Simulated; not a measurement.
# Rh2SnNiLiBiF6, r2SCAN: a self-consistent calculation at fixed positions

Program: an electronic-structure code (development build), plane waves with its own PAW datasets. The cell is a stack of two films. It was generated, and needn't be a real material.

## Input

Lengths are in Å, energies in eV and positions fractional. Keys for the starting density, mixing and convergence are left out.

```yaml
crystal:
  lattice:
    - [5.86665, -0.039185, 0.020126]
    - [-0.031971, 4.826286, -0.077116]
    - [0.023941, -0.112434, 6.904113]
  atoms:
    - { symbol: Rh, position: [0.83612, 0.642351, 0.151726] }
    - { symbol: Rh, position: [0.328464, 0.62005, 0.151783] }
    - { symbol: Sn, position: [0.079458, 0.128684, 0.147902] }
    - { symbol: Ni, position: [0.57467, 0.125322, 0.139327] }
    - { symbol: Li, position: [0.589701, 0.785899, 0.745144] }
    - { symbol: Bi, position: [0.085527, 0.293888, 0.750935] }
    - { symbol: F, position: [0.232508, 0.568631, 0.873587] }
    - { symbol: F, position: [0.584752, 0.605907, 0.424609] }
    - { symbol: F, position: [0.40173, 0.198508, 0.661706] }
    - { symbol: F, position: [0.945016, 0.999532, 0.627006] }
    - { symbol: F, position: [0.03701, 0.477031, 0.508322] }
    - { symbol: F, position: [0.77491, 0.393107, 0.840536] }
kpoints:
  mp_grid: { grid: [3, 4, 3], shift: [0.5, 0.0, 0.0] }
magnetization:
  spin_polarized: false
scf:
  occupations: { method: fermi_dirac }
  lower_state_search: "off"
hamiltonian:
  pseudopotentials: { kind: paw }
  xc: r2scan
basis:
  ecutwfc: 500
```

## Result

- Free energy: -42181.3783 eV per cell, -3515.1149 eV per atom (its zero depends on the PAW datasets)
- Energy extrapolated to zero smearing: -42181.2188 eV per cell
- Valence electrons: 126
- k-points at the start of the run: 19
- Spin: not polarised

Electrons near each atom are the smooth valence density's integral over a sphere (radii in Å: Rh 1.40, Sn 1.40, Ni 1.38, Li 1.40, Bi 1.40, F 0.96). The spheres may overlap, only waves up to 11 Å⁻¹ are summed, and the values aren't ionic charges.

| Atom | Electrons |
|---|---|
| Rh 1 | 15.89 |
| Rh 2 | 16.02 |
| Sn 3 | 12.23 |
| Ni 4 | 17.07 |
| Li 5 | 2.31 |
| Bi 6 | 14.16 |
| F 7 | 6.97 |
| F 8 | 6.62 |
| F 9 | 6.76 |
| F 10 | 6.86 |
| F 11 | 6.77 |
| F 12 | 6.78 |

Long-wave Fourier components of the smooth valence density, as its integral over the cell times exp(-iG·r), in electrons:

| h k l | d, Å | Re | Im |
|---|---|---|---|
| 0 0 1 | 6.901 | 23.3 | -14.5 |
| 1 0 0 | 5.866 | 7.82 | -3.14 |
| 0 1 0 | 4.824 | -16.3 | -11.6 |
| 1 0 1 | 4.484 | 3.14 | 13.3 |
| 1 0 -1 | 4.455 | -12.2 | -14.8 |
| 0 1 -1 | 4.015 | -17.7 | 1.59 |
| 0 1 1 | 3.895 | 16.5 | -1.90 |
| 1 -1 0 | 3.750 | -0.38 | 9.82 |
| 1 1 0 | 3.702 | -9.07 | 0.34 |
| 0 0 2 | 3.451 | -19.5 | -41.4 |
| 1 -1 1 | 3.336 | -19.4 | 1.73 |
| 1 1 -1 | 3.291 | -2.77 | 10.0 |
| 1 -1 -1 | 3.256 | -3.99 | -3.40 |
| 1 1 1 | 3.235 | 9.59 | 3.72 |

This state isn't known to be the ground state.
